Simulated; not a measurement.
# Sn4Ni4La2, PBEsol: a self-consistent calculation at fixed positions

Program: an electronic-structure code (development build), plane waves with its own PAW datasets. The cell is a known structure type with other elements put in, at an estimated volume. It was generated, and needn't be a real material.

## Input

Lengths are in Å, energies in eV and positions fractional. Keys for the starting density, mixing and convergence are left out.

```yaml
crystal:
  lattice:
    - [4.440441, 0.0, 0.0]
    - [0.0, 4.440441, 0.0]
    - [0.0, 0.0, 10.453537]
  atoms:
    - { symbol: Sn, position: [0.0, 0.5, 0.8785] }
    - { symbol: Sn, position: [0.5, 0.0, 0.1215] }
    - { symbol: Ni, position: [0.0, 0.5, 0.6303] }
    - { symbol: Ni, position: [0.5, 0.0, 0.3697] }
    - { symbol: La, position: [0.0, 0.5, 0.239] }
    - { symbol: La, position: [0.5, 0.0, 0.761] }
    - { symbol: Sn, position: [0.0, 0.0, 0.5] }
    - { symbol: Sn, position: [0.5, 0.5, 0.5] }
    - { symbol: Ni, position: [0.0, 0.0, 0.0] }
    - { symbol: Ni, position: [0.5, 0.5, 0.0] }
kpoints:
  mp_grid: { grid: [4, 4, 2], shift: [0.0, 0.0, 0.0] }
magnetization:
  spin_polarized: false
scf:
  occupations: { method: fermi_dirac }
  lower_state_search: "off"
hamiltonian:
  pseudopotentials: { kind: paw }
  xc: pbesol
basis:
  ecutwfc: 420
```

## Result

- Free energy: -59347.3802 eV per cell, -5934.7380 eV per atom (its zero depends on the PAW datasets)
- Energy extrapolated to zero smearing: -59347.2361 eV per cell
- Valence electrons: 150
- k-points at the start of the run: 12
- Spin: not polarised

Electrons near each atom are the smooth valence density's integral over a sphere (radii in Å: Sn 1.40, Ni 1.38, La 1.40). The spheres may overlap, only waves up to 11 Å⁻¹ are summed, and the values aren't ionic charges.

| Atom | Electrons |
|---|---|
| Sn 1 | 12.51 |
| Sn 2 | 12.51 |
| Ni 3 | 17.71 |
| Ni 4 | 17.71 |
| La 5 | 8.16 |
| La 6 | 8.16 |
| Sn 7 | 12.42 |
| Sn 8 | 12.42 |
| Ni 9 | 17.66 |
| Ni 10 | 17.66 |

Long-wave Fourier components of the smooth valence density, as its integral over the cell times exp(-iG·r), in electrons:

| h k l | d, Å | Re | Im |
|---|---|---|---|
| 0 0 1 | 10.454 | 5.16 | 0.00 |
| 0 0 2 | 5.227 | 39.2 | 0.00 |
| 0 1 1 | 4.087 | 0.00 | -24.5 |
| 0 1 -1 | 4.087 | 0.00 | 24.5 |
| 1 0 1 | 4.087 | 0.00 | 24.5 |
| 1 0 -1 | 4.087 | 0.00 | -24.5 |
| 0 0 3 | 3.485 | 19.1 | 0.00 |
| 0 1 2 | 3.384 | 0.00 | 12.1 |
| 0 1 -2 | 3.384 | 0.00 | -12.1 |
| 1 0 2 | 3.384 | 0.00 | -12.1 |
| 1 0 -2 | 3.384 | 0.00 | 12.1 |
| 1 1 0 | 3.140 | -8.42 | 0.00 |
| 1 -1 0 | 3.140 | -8.42 | 0.00 |
| 1 1 1 | 3.007 | 17.2 | 0.00 |

This state isn't known to be the ground state.
